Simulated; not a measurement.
# Li3Pb2Cd2, r2SCAN: a self-consistent calculation at fixed positions

Program: an electronic-structure code (development build), plane waves with its own PAW datasets. The cell is a crystal's, with a point defect. It was generated, and needn't be a real material.

## Input

Lengths are in Å, energies in eV and positions fractional. Keys for the starting density, mixing and convergence are left out.

```yaml
crystal:
  lattice:
    - [-3.378762, 6.735686, 3.317353]
    - [3.38548, -0.041065, 3.406202]
    - [3.347865, 3.35412, -0.00345]
  atoms:
    - { symbol: Li, position: [0.135917, 0.371201, 0.185076] }
    - { symbol: Pb, position: [0.004788, 0.020535, 0.957611] }
    - { symbol: Pb, position: [0.471774, 0.469359, 0.053557] }
    - { symbol: Cd, position: [0.395616, 0.119625, 0.830923] }
    - { symbol: Cd, position: [0.926804, 0.599061, 0.710189] }
    - { symbol: Li, position: [0.249353, 0.813686, 0.464468] }
    - { symbol: Li, position: [0.75405, 0.274399, 0.463444] }
kpoints:
  mp_grid: { grid: [3, 5, 5], shift: [0.0, 0.5, 0.5] }
magnetization:
  spin_polarized: false
scf:
  occupations: { method: fermi_dirac }
  lower_state_search: "off"
hamiltonian:
  pseudopotentials: { kind: paw }
  xc: r2scan
basis:
  ecutwfc: 500
```

## Result

- Free energy: -40993.8007 eV per cell, -5856.2572 eV per atom (its zero depends on the PAW datasets)
- Energy extrapolated to zero smearing: -40993.7734 eV per cell
- Valence electrons: 77
- k-points at the start of the run: 38
- Spin: not polarised

Electrons near each atom are the smooth valence density's integral over a sphere (radii in Å: Li 1.40, Pb 1.40, Cd 1.40). The spheres may overlap, only waves up to 11 Å⁻¹ are summed, and the values aren't ionic charges.

| Atom | Electrons |
|---|---|
| Li 1 | 2.77 |
| Pb 2 | 12.21 |
| Pb 3 | 12.19 |
| Cd 4 | 18.94 |
| Cd 5 | 18.87 |
| Li 6 | 2.75 |
| Li 7 | 2.44 |

Long-wave Fourier components of the smooth valence density, as its integral over the cell times exp(-iG·r), in electrons:

| h k l | d, Å | Re | Im |
|---|---|---|---|
| 1 0 0 | 7.750 | 3.90 | -7.73 |
| 0 1 0 | 4.112 | -2.13 | -6.37 |
| 1 0 1 | 4.066 | -9.13 | -1.74 |
| 0 1 1 | 4.058 | 6.81 | -6.48 |
| 1 -1 0 | 3.943 | 5.38 | -27.5 |
| 0 0 1 | 3.885 | 18.6 | 25.1 |
| 1 1 1 | 3.880 | 6.45 | -24.7 |
| 2 0 0 | 3.875 | 27.2 | 28.0 |
| 1 1 0 | 3.385 | -10.9 | 4.40 |
| 2 0 1 | 3.371 | -5.24 | 17.9 |
| 1 -1 -1 | 3.365 | -5.97 | 7.22 |
| 2 -1 0 | 3.119 | -5.89 | -1.43 |
| 1 0 -1 | 3.081 | -7.35 | -13.5 |
| 2 1 1 | 3.080 | 7.79 | 2.59 |

This state isn't known to be the ground state.
